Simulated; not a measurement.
# Br2Fe2S4, a composed functional: a self-consistent calculation at fixed positions

Program: an electronic-structure code (development build), plane waves with its own PAW datasets. The cell is a known structure type with other elements put in, at an estimated volume. It was generated, and needn't be a real material.

## Input

Lengths are in Å, energies in eV and positions fractional. Keys for the starting density, mixing and convergence are left out.

```yaml
crystal:
  lattice:
    - [0.0, 5.359806, 0.0]
    - [5.883697, -2.679903, 0.0]
    - [2.763826, 2.679903, -6.145471]
  atoms:
    - { symbol: Br, position: [0.034, 0.709, 0.641] }
    - { symbol: Br, position: [0.966, 0.291, 0.359] }
    - { symbol: Fe, position: [0.254, 0.0, 0.0] }
    - { symbol: Fe, position: [0.746, 0.0, 0.0] }
    - { symbol: S, position: [0.259, 0.219, 0.701] }
    - { symbol: S, position: [0.741, 0.781, 0.299] }
    - { symbol: S, position: [0.416, 0.74, 0.908] }
    - { symbol: S, position: [0.584, 0.26, 0.092] }
kpoints:
  mp_grid: { grid: [4, 4, 3], shift: [0.0, 0.0, 0.5] }
magnetization:
  spin_polarized: false
scf:
  occupations: { method: methfessel_paxton, width: 0.1878 }
  lower_state_search: "off"
hamiltonian:
  pseudopotentials: { kind: paw }
  xc:
    exchange: { pbe: { weight: 1.0, kappa: 1.039, mu: 0.1282 } }
    correlation: pbe
basis:
  ecutwfc: 420
```

## Result

- Free energy: -17894.3374 eV per cell, -2236.7922 eV per atom (its zero depends on the PAW datasets)
- Energy extrapolated to zero smearing: -17894.3381 eV per cell
- Valence electrons: 70
- k-points at the start of the run: 26
- Spin: not polarised

Electrons near each atom are the smooth valence density's integral over a sphere (radii in Å: Br 1.40, Fe 1.40, S 1.32). The spheres may overlap, only waves up to 11 Å⁻¹ are summed, and the values aren't ionic charges.

| Atom | Electrons |
|---|---|
| Br 1 | 5.84 |
| Br 2 | 5.84 |
| Fe 3 | 15.72 |
| Fe 4 | 15.72 |
| S 5 | 5.01 |
| S 6 | 5.01 |
| S 7 | 5.04 |
| S 8 | 5.04 |

Long-wave Fourier components of the smooth valence density, as its integral over the cell times exp(-iG·r), in electrons:

| h k l | d, Å | Re | Im |
|---|---|---|---|
| 0 0 1 | 6.146 | 27.0 | 0.00 |
| 0 1 0 | 5.366 | 26.8 | 0.00 |
| 0 1 1 | 5.246 | 24.5 | 0.00 |
| 1 0 1 | 4.773 | -0.82 | 0.00 |
| 1 -1 0 | 4.773 | -0.82 | 0.00 |
| 1 -1 1 | 4.213 | 1.07 | 0.00 |
| 1 0 0 | 4.213 | 1.07 | 0.00 |
| 1 0 2 | 3.442 | -6.03 | 0.00 |
| 1 -1 -1 | 3.442 | -6.03 | 0.00 |
| 0 1 -1 | 3.408 | 27.5 | 0.00 |
| 0 1 2 | 3.317 | 20.9 | 0.00 |
| 1 1 1 | 3.148 | 2.13 | 0.00 |
| 1 -2 0 | 3.148 | 2.13 | 0.00 |
| 0 0 2 | 3.073 | 19.6 | 0.00 |

This state isn't known to be the ground state.
